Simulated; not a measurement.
# Na2Ge2Al2, PBE: a self-consistent calculation at fixed positions

Program: an electronic-structure code (development build), plane waves with its own PAW datasets. The cell is strained, with displaced atoms. It was generated, and needn't be a real material.

## Input

Lengths are in Å, energies in eV and positions fractional. Keys for the starting density, mixing and convergence are left out.

```yaml
crystal:
  lattice:
    - [4.22723, 0.010126, 0.000433]
    - [0.010126, 4.215434, 0.003897]
    - [0.000772, 0.006951, 7.521306]
  atoms:
    - { symbol: Na, position: [0.204029, 0.257651, 0.570364] }
    - { symbol: Na, position: [0.769506, 0.687177, 0.394088] }
    - { symbol: Ge, position: [0.243938, 0.267937, 0.242052] }
    - { symbol: Ge, position: [0.75381, 0.849155, 0.784728] }
    - { symbol: Al, position: [0.718106, 0.188691, 0.992089] }
    - { symbol: Al, position: [0.295532, 0.767123, 0.986044] }
kpoints:
  mp_grid: { grid: [4, 4, 3], shift: [0.5, 0.5, 0.0] }
magnetization:
  spin_polarized: false
scf:
  occupations: { method: fermi_dirac }
  lower_state_search: "off"
hamiltonian:
  pseudopotentials: { kind: paw }
  xc: pbe
basis:
  ecutwfc: 420
```

## Result

- Free energy: -12636.8082 eV per cell, -2106.1347 eV per atom (its zero depends on the PAW datasets)
- Energy extrapolated to zero smearing: -12636.7951 eV per cell
- Valence electrons: 52
- k-points at the start of the run: 24
- Spin: not polarised

Electrons near each atom are the smooth valence density's integral over a sphere (radii in Å: Na 1.40, Ge 1.40, Al 1.40). The spheres may overlap, only waves up to 11 Å⁻¹ are summed, and the values aren't ionic charges.

| Atom | Electrons |
|---|---|
| Na 1 | 8.38 |
| Na 2 | 8.27 |
| Ge 3 | 12.89 |
| Ge 4 | 13.19 |
| Al 5 | 2.27 |
| Al 6 | 1.99 |

Long-wave Fourier components of the smooth valence density, as the integral over the cell of the density times exp(-iG·r), in electrons:

| h k l | d, Å | Re | Im |
|---|---|---|---|
| 0 0 1 | 7.521 | -6.03 | -1.60 |
| 1 0 0 | 4.227 | 3.09 | 0.35 |
| 0 1 0 | 4.215 | 2.83 | -2.55 |
| 0 0 2 | 3.761 | -12.6 | 5.24 |
| 1 0 1 | 3.685 | -17.0 | 2.58 |
| 1 0 -1 | 3.685 | 11.2 | 2.30 |
| 0 1 1 | 3.680 | -7.96 | 11.7 |
| 0 1 -1 | 3.674 | 16.5 | -6.30 |
| 1 1 0 | 2.992 | -29.4 | 3.31 |
| 1 -1 0 | 2.978 | 28.6 | 6.04 |
| 1 0 2 | 2.810 | -15.3 | -2.26 |
| 1 0 -2 | 2.809 | 16.5 | -0.97 |
| 0 1 2 | 2.809 | -19.3 | 0.01 |
| 0 1 -2 | 2.804 | 10.4 | -0.61 |

This state isn't known to be the ground state.
